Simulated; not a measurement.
# Bi2K6, HSE06: a self-consistent calculation at fixed positions

Program: an electronic-structure code (development build), plane waves with its own PAW datasets. The cell is strained, with displaced atoms. It was generated, and needn't be a real material.

## Input

Lengths are in Å, energies in eV and positions fractional. Keys for the starting density, mixing and convergence are left out.

```yaml
crystal:
  lattice:
    - [2.925192, 5.120074, -0.016806]
    - [-3.13123, 5.23903, 0.005867]
    - [-0.040124, -0.011176, 10.62045]
  atoms:
    - { symbol: Bi, position: [0.319253, 0.373985, 0.235446] }
    - { symbol: Bi, position: [0.669851, 0.680154, 0.736438] }
    - { symbol: K, position: [0.985108, 0.03685, 0.266717] }
    - { symbol: K, position: [0.017669, 0.978212, 0.753247] }
    - { symbol: K, position: [0.333168, 0.339921, 0.586721] }
    - { symbol: K, position: [0.657898, 0.678262, 0.084857] }
    - { symbol: K, position: [0.339601, 0.292257, 0.930107] }
    - { symbol: K, position: [0.655484, 0.682462, 0.422126] }
kpoints:
  mp_grid: { grid: [3, 2, 1], shift: [0, 0, 0] }
magnetization:
  spin_polarized: false
scf:
  occupations: { method: fermi_dirac }
hamiltonian:
  pseudopotentials: { kind: paw }
  xc: hse06
basis:
  ecutwfc: 420
```

## Result

The hybrid ran on the mesh above. Its free energy and density were then corrected to a 4×4×2 mesh, by adding the change that a PBE run showed between the two meshes.

- Free energy: -34035.7009 eV per cell, -4254.4626 eV per atom (its zero depends on the PAW datasets)
- Valence electrons: 84
- k-points at the start of the run: 4
- Spin: not polarised

Electrons near each atom are the smooth valence density's integral over a sphere (radii in Å: Bi 1.40, K 1.40). The spheres may overlap, only waves up to 11 Å⁻¹ are summed, and the values aren't ionic charges.

| Atom | Electrons |
|---|---|
| Bi 1 | 12.94 |
| Bi 2 | 12.93 |
| K 3 | 7.86 |
| K 4 | 7.86 |
| K 5 | 7.83 |
| K 6 | 7.84 |
| K 7 | 7.85 |
| K 8 | 7.84 |

Long-wave Fourier components of the smooth valence density, as the integral over the cell of the density times exp(-iG·r), in electrons:

| h k l | d, Å | Re | Im |
|---|---|---|---|
| 0 0 1 | 10.620 | -0.38 | -0.23 |
| 0 1 0 | 5.318 | -11.8 | 1.76 |
| 0 0 2 | 5.310 | -23.3 | -3.74 |
| 1 1 0 | 5.176 | -12.9 | 0.20 |
| 1 0 0 | 5.138 | -12.1 | -0.82 |
| 0 1 1 | 4.765 | -8.94 | 0.88 |
| 0 1 -1 | 4.745 | 9.97 | -6.19 |
| 1 1 -1 | 4.657 | -9.74 | 4.10 |
| 1 1 1 | 4.649 | 6.43 | -1.42 |
| 1 0 -1 | 4.639 | 7.35 | -1.79 |
| 1 0 1 | 4.611 | -8.81 | -2.39 |
| 0 1 2 | 3.768 | -5.30 | 3.58 |
| 0 1 -2 | 3.747 | -6.58 | -6.96 |
| 1 1 -2 | 3.711 | -11.4 | -3.07 |

This state isn't known to be the ground state.
